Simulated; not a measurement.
# La2OH, LDA with spin-orbit coupling: a self-consistent calculation at fixed positions

Program: an electronic-structure code (development build), plane waves with its own PAW datasets. The cell is a crystal's, with a point defect. It was generated, and needn't be a real material.

## Input

Lengths are in Å, energies in eV and positions fractional. Keys for the starting density, mixing and convergence are left out.

```yaml
crystal:
  lattice:
    - [-0.020108, 3.735305, -0.004033]
    - [3.735547, -0.020108, -0.012479]
    - [1.877562, 1.864011, -5.966176]
  atoms:
    - { symbol: La, position: [0.321028, 0.281272, 0.31052] }
    - { symbol: La, position: [0.573787, 0.640058, 0.667889] }
    - { symbol: O, position: [0.707554, 0.228307, 0.499773] }
    - { symbol: H, position: [0.971393, 0.004024, 0.999956] }
kpoints:
  mp_grid: { grid: [5, 5, 3], shift: [0.5, 0.0, 0.5] }
magnetization:
  noncollinear: true
  spin_orbit: true
scf:
  occupations: { method: fermi_dirac }
hamiltonian:
  pseudopotentials: { kind: paw_fr }
  xc: lda
basis:
  ecutwfc: 420
```

## Result

- Free energy: -12735.0152 eV per cell, -3183.7538 eV per atom (its zero depends on the PAW datasets)
- Energy extrapolated to zero smearing: -12734.9600 eV per cell
- Valence electrons: 29
- k-points at the start of the run: 38
- Spin: spinor wavefunctions, with every site's spin moment under 0.01 μB

Electrons near each atom are the smooth valence density's integral over a sphere (radii in Å: La 1.40, O 0.95, H 0.66). The spheres may overlap, only waves up to 11 Å⁻¹ are summed, and the values aren't ionic charges.

| Atom | Electrons |
|---|---|
| La 1 | 8.51 |
| La 2 | 8.59 |
| O 3 | 5.92 |
| H 4 | 0.51 |

Long-wave Fourier components of the smooth valence density, as its integral over the cell times exp(-iG·r), in electrons:

| h k l | d, Å | Re | Im |
|---|---|---|---|
| 0 0 1 | 5.958 | -11.9 | -0.49 |
| 0 1 1 | 3.571 | -6.02 | 2.64 |
| 1 0 1 | 3.566 | -1.19 | -5.79 |
| 1 0 0 | 3.562 | -7.36 | 2.40 |
| 0 1 0 | 3.558 | -2.86 | -5.77 |
| 0 0 2 | 2.979 | 0.34 | -0.63 |
| 0 1 2 | 2.730 | 7.39 | -1.73 |
| 1 0 2 | 2.724 | 5.55 | 7.17 |
| 1 0 -1 | 2.718 | 7.95 | -2.29 |
| 0 1 -1 | 2.712 | 6.68 | 5.32 |
| 1 -1 0 | 2.656 | 2.49 | 0.09 |
| 1 1 1 | 2.627 | 1.77 | 2.19 |
| 1 -1 -1 | 2.428 | 3.82 | 0.60 |
| 1 -1 1 | 2.423 | 0.79 | 0.06 |

This state isn't known to be the ground state.
